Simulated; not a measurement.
# Ga4Te4, revPBE: a self-consistent calculation at fixed positions

Program: an electronic-structure code (development build), plane waves with its own PAW datasets. The cell is a known structure type with other elements put in, at an estimated volume, with no exact symmetry. It was generated, and needn't be a real material.

## Input

Lengths are in Å, energies in eV and positions fractional. Keys for the starting density, mixing and convergence are left out.

```yaml
crystal:
  lattice:
    - [3.9674505, -0.13143024, 0.02138592]
    - [-2.09754729, 3.54021476, -0.01444392]
    - [0.09079006, -0.01838911, 17.265689]
  atoms:
    - { symbol: Ga, position: [0.422129, 0.64765, 0.90535] }
    - { symbol: Ga, position: [0.697592, 0.357864, 0.394735] }
    - { symbol: Ga, position: [0.219455, 0.655824, 0.598156] }
    - { symbol: Ga, position: [0.674091, 0.332425, 0.109391] }
    - { symbol: Te, position: [0.362111, 0.66169, 0.18501] }
    - { symbol: Te, position: [0.678523, 0.26248, 0.677866] }
    - { symbol: Te, position: [0.381461, 0.6461, 0.322422] }
    - { symbol: Te, position: [0.616028, 0.309514, 0.815278] }
kpoints:
  mp_grid: { grid: [5, 5, 1], shift: [0.5, 0.5, 0.5] }
magnetization:
  spin_polarized: false
scf:
  occupations: { method: fermi_dirac }
  lower_state_search: "off"
hamiltonian:
  pseudopotentials: { kind: paw }
  xc: revpbe
basis:
  ecutwfc: 420
```

## Result

- Free energy: -43087.5955 eV per cell, -5385.9494 eV per atom (its zero depends on the PAW datasets)
- Energy extrapolated to zero smearing: -43087.5908 eV per cell
- Valence electrons: 116
- k-points at the start of the run: 13
- Spin: not polarised

Electrons near each atom are the smooth valence density's integral over a sphere (radii in Å: Ga 1.40, Te 1.40). The spheres may overlap, only waves up to 11 Å⁻¹ are summed, and the values aren't ionic charges.

| Atom | Electrons |
|---|---|
| Ga 1 | 11.84 |
| Ga 2 | 12.01 |
| Ga 3 | 12.10 |
| Ga 4 | 11.96 |
| Te 5 | 14.49 |
| Te 6 | 14.51 |
| Te 7 | 14.50 |
| Te 8 | 14.43 |

Long-wave Fourier components of the smooth valence density, as the integral over the cell of the density times exp(-iG·r), in electrons:

| h k l | d, Å | Re | Im |
|---|---|---|---|
| 0 0 1 | 17.265 | -1.33 | -1.39 |
| 0 0 2 | 8.633 | -24.3 | -0.26 |
| 0 0 3 | 5.755 | 0.84 | 1.57 |
| 0 0 4 | 4.316 | -42.5 | 1.66 |
| 1 -1 0 | 3.542 | -35.5 | 2.41 |
| 1 -1 1 | 3.476 | 24.9 | -2.67 |
| 0 1 0 | 3.469 | -38.9 | -3.24 |
| 1 -1 -1 | 3.462 | -4.37 | 8.24 |
| 0 0 5 | 3.453 | 3.06 | 6.51 |
| 0 1 -1 | 3.402 | -14.6 | -6.99 |
| 0 1 1 | 3.400 | 14.9 | 6.72 |
| 1 0 0 | 3.346 | -40.5 | 5.00 |
| 1 0 1 | 3.290 | -18.6 | 4.85 |
| 1 -1 2 | 3.288 | 2.56 | 13.6 |

This state isn't known to be the ground state.
